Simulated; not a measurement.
# Y2OsSc6, PBE with spin-orbit coupling: a self-consistent calculation at fixed positions

Program: an electronic-structure code (development build), plane waves with its own PAW datasets. The cell is a known structure type with other elements put in, then strained and with its atoms displaced. It was generated, and needn't be a real material.

## Input

Lengths are in Å, energies in eV and positions fractional. Keys for the starting density, mixing and convergence are left out.

```yaml
crystal:
  lattice:
    - [7.309597, 0.058339, -0.023945]
    - [-3.604275, 6.223552, 0.031243]
    - [-0.012131, 0.011273, 3.736036]
  atoms:
    - { symbol: "Y", position: [0.332959, 0.672442, 0.002146] }
    - { symbol: "Y", position: [0.658693, 0.333513, 0.985743] }
    - { symbol: Os, position: [0.002993, 0.009445, 0.503854] }
    - { symbol: Sc, position: [0.61423, 0.997525, 0.503698] }
    - { symbol: Sc, position: [0.392109, 0.396922, 0.50747] }
    - { symbol: Sc, position: [0.996758, 0.615451, 0.499157] }
    - { symbol: Sc, position: [0.250202, 0.000614, 0.994375] }
    - { symbol: Sc, position: [0.758651, 0.767518, 0.004612] }
    - { symbol: Sc, position: [0.00297, 0.237893, 0.020075] }
kpoints:
  mp_grid: { grid: [3, 3, 5], shift: [0.0, 0.5, 0.5] }
magnetization:
  noncollinear: true
  spin_orbit: true
scf:
  occupations: { method: fermi_dirac }
hamiltonian:
  pseudopotentials: { kind: paw_fr }
  xc: pbe
basis:
  ecutwfc: 420
```

## Result

- Free energy: -31924.0699 eV per cell, -3547.1189 eV per atom (its zero depends on the PAW datasets)
- Energy extrapolated to zero smearing: -31923.8996 eV per cell
- Valence electrons: 104
- k-points at the start of the run: 23
- Spin: spinor wavefunctions, with every site's spin moment under 0.01 μB

Electrons near each atom are the smooth valence density's integral over a sphere (radii in Å: Y 1.40, Os 1.40, Sc 1.40). The spheres may overlap, only waves up to 11 Å⁻¹ are summed, and the values aren't ionic charges.

| Atom | Electrons |
|---|---|
| Y 1 | 9.42 |
| Y 2 | 9.39 |
| Os 3 | 15.30 |
| Sc 4 | 9.81 |
| Sc 5 | 9.80 |
| Sc 6 | 9.76 |
| Sc 7 | 9.98 |
| Sc 8 | 10.01 |
| Sc 9 | 10.08 |

Long-wave Fourier components of the smooth valence density, as its integral over the cell times exp(-iG·r), in electrons:

| h k l | d, Å | Re | Im |
|---|---|---|---|
| 1 0 0 | 6.355 | 9.50 | -0.22 |
| 1 -1 0 | 6.266 | 10.9 | 0.86 |
| 0 1 0 | 6.252 | 11.3 | -0.01 |
| 0 0 1 | 3.736 | 2.11 | 0.34 |
| 2 -1 0 | 3.654 | 7.25 | -1.35 |
| 1 1 0 | 3.646 | 7.47 | 2.39 |
| 1 -2 0 | 3.596 | 6.96 | 5.11 |
| 1 0 -1 | 3.224 | -5.13 | 0.79 |
| 1 -1 -1 | 3.221 | -6.28 | -0.47 |
| 1 0 1 | 3.217 | -5.06 | -1.75 |
| 0 1 1 | 3.216 | -3.55 | 0.30 |
| 0 1 -1 | 3.198 | -3.68 | 0.09 |
| 1 -1 1 | 3.197 | -3.30 | -0.46 |
| 2 0 0 | 3.177 | 6.88 | 0.06 |

This state isn't known to be the ground state.
